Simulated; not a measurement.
# Cs2Rh2Cd2Au6, r2SCAN: a self-consistent calculation at fixed positions

Program: an electronic-structure code (development build), plane waves with its own PAW datasets. The cell is a known structure type with other elements put in, at an estimated volume. It was generated, and needn't be a real material.

## Input

Lengths are in Å, energies in eV and positions fractional. Keys for the starting density, mixing and convergence are left out.

```yaml
crystal:
  lattice:
    - [4.03015907, 0.0, 0.0]
    - [2.01507953, -7.49503114, 0.0]
    - [0.0, 0.0, -10.55547564]
  atoms:
    - { symbol: Cs, position: [0.74723, 0.50554, 0.75] }
    - { symbol: Cs, position: [0.25277, 0.49446, 0.25] }
    - { symbol: Rh, position: [0.0, 0.0, 0.5] }
    - { symbol: Rh, position: [0.0, 0.0, 0.0] }
    - { symbol: Cd, position: [0.45971, 0.08058, 0.75] }
    - { symbol: Cd, position: [0.54029, 0.91942, 0.25] }
    - { symbol: Au, position: [0.37517, 0.24966, 0.54772] }
    - { symbol: Au, position: [0.62483, 0.75034, 0.04772] }
    - { symbol: Au, position: [0.62483, 0.75034, 0.45228] }
    - { symbol: Au, position: [0.37517, 0.24966, 0.95228] }
    - { symbol: Au, position: [0.06411, 0.87178, 0.75] }
    - { symbol: Au, position: [0.93589, 0.12822, 0.25] }
kpoints:
  mp_grid: { grid: [5, 3, 2], shift: [0.0, 0.5, 0.5] }
magnetization:
  spin_polarized: false
scf:
  occupations: { method: fermi_dirac }
  lower_state_search: "off"
hamiltonian:
  pseudopotentials: { kind: paw }
  xc: r2scan
basis:
  ecutwfc: 500
```

## Result

- Free energy: -119715.5489 eV per cell, -9976.2957 eV per atom (its zero depends on the PAW datasets)
- Energy extrapolated to zero smearing: -119715.4349 eV per cell
- Valence electrons: 206
- k-points at the start of the run: 8
- Spin: not polarised

Electrons near each atom are the smooth valence density's integral over a sphere (radii in Å: Cs 1.40, Rh 1.40, Cd 1.40, Au 1.40). The spheres may overlap, only waves up to 11 Å⁻¹ are summed, and the values aren't ionic charges.

| Atom | Electrons |
|---|---|
| Cs 1 | 6.70 |
| Cs 2 | 6.70 |
| Rh 3 | 15.98 |
| Rh 4 | 15.98 |
| Cd 5 | 19.04 |
| Cd 6 | 19.04 |
| Au 7 | 17.87 |
| Au 8 | 17.87 |
| Au 9 | 17.87 |
| Au 10 | 17.87 |
| Au 11 | 17.94 |
| Au 12 | 17.94 |

Long-wave Fourier components of the smooth valence density, as its integral over the cell times exp(-iG·r), in electrons:

| h k l | d, Å | Re | Im |
|---|---|---|---|
| 0 1 0 | 7.495 | 73.7 | 0.00 |
| 0 1 1 | 6.111 | 12.6 | 0.00 |
| 0 1 -1 | 6.111 | -12.6 | 0.00 |
| 0 0 2 | 5.278 | 3.61 | 0.00 |
| 0 1 2 | 4.315 | -11.9 | 0.00 |
| 0 1 -2 | 4.315 | -11.9 | 0.00 |
| 1 0 0 | 3.892 | -18.6 | 0.00 |
| 1 1 0 | 3.892 | -18.6 | 0.00 |
| 0 2 0 | 3.748 | -6.89 | 0.00 |
| 1 0 1 | 3.652 | 21.4 | 0.00 |
| 1 0 -1 | 3.652 | -21.4 | 0.00 |
| 1 1 1 | 3.652 | -21.4 | 0.00 |
| 1 1 -1 | 3.652 | 21.4 | 0.00 |
| 0 2 1 | 3.531 | -0.94 | 0.00 |

This state isn't known to be the ground state.
